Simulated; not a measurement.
# Te4Sn4U4, PBE +U: a self-consistent calculation at fixed positions

Program: an electronic-structure code (development build), plane waves with its own PAW datasets. The cell matches entry 1537527 of the Crystallography Open Database, at 1.004 times its volume per atom.

## Input

Lengths are in Å, energies in eV and positions fractional. Keys for the starting density, mixing and convergence are left out.

```yaml
crystal:
  lattice:
    - [4.26546549, 4.26546549, 0.0]
    - [4.26546549, -4.26546549, 0.0]
    - [0.0, 0.0, 9.14387384]
  atoms:
    - { symbol: Te, position: [0.25, 0.75, 0.6287] }
    - { symbol: Te, position: [0.75, 0.25, 0.6287] }
    - { symbol: Te, position: [0.25, 0.25, 0.3713] }
    - { symbol: Te, position: [0.75, 0.75, 0.3713] }
    - { symbol: Sn, position: [0.0, 0.0, 0.0] }
    - { symbol: Sn, position: [0.5, 0.5, 0.0] }
    - { symbol: Sn, position: [0.0, 0.5, 0.0] }
    - { symbol: Sn, position: [0.5, 0.0, 0.0] }
    - { symbol: U, position: [0.25, 0.75, 0.2734], spin: 2.0 }
    - { symbol: U, position: [0.75, 0.25, 0.2734], spin: 2.0 }
    - { symbol: U, position: [0.25, 0.25, 0.7266], spin: 2.0 }
    - { symbol: U, position: [0.75, 0.75, 0.7266], spin: 2.0 }
kpoints:
  mp_grid: { grid: [3, 3, 2], shift: [0.5, 0.5, 0.0] }
magnetization:
  spin_polarized: true
scf:
  occupations: { method: fermi_dirac, width: 0.0147 }
hamiltonian:
  pseudopotentials: { kind: paw }
  xc: pbe
  hubbard: { projectors: atomic, sites: [{ species: U, l: f, u_eff: 3.61 }] }
basis:
  ecutwfc: 420
```

## Result

- Free energy: -108378.4622 eV per cell, -9031.5385 eV per atom (its zero depends on the PAW datasets)
- Energy extrapolated to zero smearing: -108378.4593 eV per cell
- Valence electrons: 176
- k-points at the start of the run: 10 (the crystal's symmetry wasn't imposed)
- Spin: collinear
- Total spin moment of the cell: about 11.6 μB

Electrons near each atom are the smooth valence density's integral over a sphere (radii in Å: Te 1.40, Sn 1.40, U 1.40). The spheres may overlap, only waves up to 11 Å⁻¹ are summed, and the values aren't ionic charges. The spin moments are the program's own, from other spheres that don't overlap.

| Atom | Electrons | Spin moment, μB |
|---|---|---|
| Te 1 | 14.25 | -0.06 |
| Te 2 | 14.25 | -0.06 |
| Te 3 | 14.25 | -0.06 |
| Te 4 | 14.25 | -0.06 |
| Sn 5 | 12.34 | 0.00 |
| Sn 6 | 12.34 | 0.00 |
| Sn 7 | 12.34 | 0.00 |
| Sn 8 | 12.34 | 0.00 |
| U 9 | 10.93 | 2.70 |
| U 10 | 10.93 | 2.70 |
| U 11 | 10.93 | 2.70 |
| U 12 | 10.93 | 2.70 |

Long-wave Fourier components of the smooth valence density, as the integral over the cell of the density times exp(-iG·r), in electrons:

| h k l | d, Å | Re | Im |
|---|---|---|---|
| 0 0 1 | 9.144 | 3.54 | 0.00 |
| 0 0 2 | 4.572 | 5.80 | 0.00 |
| 1 1 0 | 4.266 | 0.00 | -0.04 |
| 1 1 1 | 3.866 | 0.00 | 2.32 |
| 1 1 -1 | 3.866 | 0.00 | -2.32 |
| 1 -1 1 | 3.866 | 0.00 | -2.28 |
| 1 -1 -1 | 3.866 | 0.00 | 2.28 |
| 1 1 2 | 3.119 | 0.00 | -32.1 |
| 1 1 -2 | 3.119 | 0.00 | 32.2 |
| 1 -1 2 | 3.119 | 0.00 | 32.1 |
| 1 -1 -2 | 3.119 | 0.00 | -32.1 |
| 0 0 3 | 3.048 | 70.9 | 0.00 |
| 0 2 0 | 3.016 | -27.2 | 0.00 |
| 2 0 0 | 3.016 | -27.2 | 0.00 |

A later search on this cell and these settings reached a state 2.3 meV per atom lower, so the state above isn't the ground state. An open f shell has many self-consistent states, and a run often ends in a higher one.
